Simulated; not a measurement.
# O6Sr2Hf2, a composed functional: a self-consistent calculation at fixed positions

Program: an electronic-structure code (development build), plane waves with its own PAW datasets. The cell is a slab in vacuum. It was generated, and needn't be a real material.

## Input

Lengths are in Å, energies in eV and positions fractional. Keys for the starting density, mixing and convergence are left out.

```yaml
crystal:
  lattice:
    - [4.109492, 0.0, 0.0]
    - [0.267597, -4.297988, 0.0]
    - [0.0, 0.0, 16.410536]
  atoms:
    - { symbol: O, position: [0.010708, 0.015564, 0.065286] }
    - { symbol: O, position: [0.043208, 0.034592, 0.323541] }
    - { symbol: O, position: [0.025739, 0.52199, 0.190401] }
    - { symbol: O, position: [0.035212, 0.546198, 0.447917] }
    - { symbol: O, position: [0.524469, 0.019533, 0.188928] }
    - { symbol: O, position: [0.553638, 0.057067, 0.447531] }
    - { symbol: Sr, position: [0.501857, 0.485122, 0.062618] }
    - { symbol: Sr, position: [0.530856, 0.554843, 0.319428] }
    - { symbol: Hf, position: [0.025153, 0.023484, 0.196506] }
    - { symbol: Hf, position: [0.053778, 0.051631, 0.451187] }
kpoints:
  mp_grid: { grid: [5, 4, 1], shift: [0.0, 0.0, 0.0] }
magnetization:
  spin_polarized: false
scf:
  occupations: { method: fermi_dirac, width: 0.0237 }
  lower_state_search: "off"
hamiltonian:
  pseudopotentials: { kind: paw }
  xc: { exchange: r2scan, correlation: pbe }
basis:
  ecutwfc: 500
```

## Result

- Free energy: -41999.2728 eV per cell, -4199.9273 eV per atom (its zero depends on the PAW datasets)
- Energy extrapolated to zero smearing: -41999.2728 eV per cell
- Valence electrons: 108
- k-points at the start of the run: 11
- Spin: not polarised

Electrons near each atom are the smooth valence density's integral over a sphere (radii in Å: O 0.95, Sr 1.40, Hf 1.40). The spheres may overlap, only waves up to 11 Å⁻¹ are summed, and the values aren't ionic charges.

| Atom | Electrons |
|---|---|
| O 1 | 5.62 |
| O 2 | 5.76 |
| O 3 | 5.73 |
| O 4 | 5.70 |
| O 5 | 5.79 |
| O 6 | 5.77 |
| Sr 7 | 7.89 |
| Sr 8 | 7.92 |
| Hf 9 | 24.26 |
| Hf 10 | 24.09 |

Long-wave Fourier components of the smooth valence density, as its integral over the cell times exp(-iG·r), in electrons:

| h k l | d, Å | Re | Im |
|---|---|---|---|
| 0 0 1 | 16.410 | -15.2 | -67.0 |
| 0 0 2 | 8.205 | 2.72 | -1.26 |
| 0 0 3 | 5.470 | -31.7 | -20.2 |
| 0 1 0 | 4.298 | 38.2 | -9.97 |
| 0 1 1 | 4.158 | -16.3 | -19.9 |
| 0 1 -1 | 4.158 | -7.48 | 28.1 |
| 0 0 4 | 4.103 | 11.9 | 37.1 |
| 1 0 0 | 4.102 | 37.5 | -9.84 |
| 1 0 1 | 3.979 | -17.0 | -18.9 |
| 1 0 -1 | 3.979 | -6.66 | 27.9 |
| 0 1 2 | 3.807 | 0.58 | -5.79 |
| 0 1 -2 | 3.807 | -0.80 | -3.20 |
| 1 0 2 | 3.669 | 1.64 | -3.63 |
| 1 0 -2 | 3.669 | -1.35 | -1.14 |

This state isn't known to be the ground state.
